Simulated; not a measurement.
# Al2H6, PBE: a self-consistent calculation at fixed positions

Program: an electronic-structure code (development build), plane waves with its own PAW datasets. The cell is strained, with displaced atoms. It was generated, and needn't be a real material.

## Input

Lengths are in Å, energies in eV and positions fractional. Keys for the starting density, mixing and convergence are left out.

```yaml
crystal:
  lattice:
    - [4.387861, -0.129165, -0.076344]
    - [-2.30579, 3.883034, 0.014424]
    - [-2.29891, 1.313085, 3.802278]
  atoms:
    - { symbol: Al, position: [0.036443, 0.963987, 0.049791] }
    - { symbol: Al, position: [0.508564, 0.539847, 0.484453] }
    - { symbol: H, position: [0.863275, 0.763089, 0.735829] }
    - { symbol: H, position: [0.262389, 0.374744, 0.75471] }
    - { symbol: H, position: [0.60505, 0.109283, 0.743872] }
    - { symbol: H, position: [0.042316, 0.218818, 0.235892] }
    - { symbol: H, position: [0.768206, 0.656632, 0.230682] }
    - { symbol: H, position: [0.363413, 0.901367, 0.257062] }
kpoints:
  mp_grid: { grid: [5, 5, 5], shift: [0.5, 0.5, 0.5] }
magnetization:
  spin_polarized: false
scf:
  occupations: { method: fermi_dirac }
  lower_state_search: "off"
hamiltonian:
  pseudopotentials: { kind: paw }
  xc: pbe
basis:
  ecutwfc: 420
```

## Result

- Free energy: -1168.4676 eV per cell, -146.0585 eV per atom (its zero depends on the PAW datasets)
- Energy extrapolated to zero smearing: -1168.4676 eV per cell
- Valence electrons: 12
- k-points at the start of the run: 63
- Spin: not polarised

Electrons near each atom are the smooth valence density's integral over a sphere (radii in Å: Al 1.40, H 0.66). The spheres may overlap, only waves up to 11 Å⁻¹ are summed, and the values aren't ionic charges.

| Atom | Electrons |
|---|---|
| Al 1 | 2.95 |
| Al 2 | 2.46 |
| H 3 | 0.79 |
| H 4 | 0.73 |
| H 5 | 0.68 |
| H 6 | 0.69 |
| H 7 | 0.81 |
| H 8 | 0.87 |

Long-wave Fourier components of the smooth valence density, as its integral over the cell times exp(-iG·r), in electrons:

| h k l | d, Å | Re | Im |
|---|---|---|---|
| 0 0 1 | 3.770 | 0.01 | -0.30 |
| 1 -1 -1 | 3.714 | 0.18 | -0.41 |
| 0 1 0 | 3.629 | 0.52 | 0.43 |
| 1 0 0 | 3.483 | 0.17 | 0.15 |
| 1 -1 0 | 3.174 | 1.72 | -0.15 |
| 1 0 -1 | 3.153 | 1.52 | 0.53 |
| 0 1 1 | 3.141 | 1.62 | -0.46 |
| 1 -1 -2 | 2.316 | -0.38 | 0.33 |
| 0 1 -1 | 2.287 | -0.61 | 0.24 |
| 1 -2 -1 | 2.257 | -1.34 | -0.24 |
| 1 0 1 | 2.208 | -0.30 | -0.37 |
| 2 -1 -1 | 2.190 | -2.05 | -0.13 |
| 1 1 0 | 2.144 | -1.60 | -0.02 |
| 1 0 -2 | 1.963 | -0.36 | -0.02 |

This state isn't known to be the ground state.
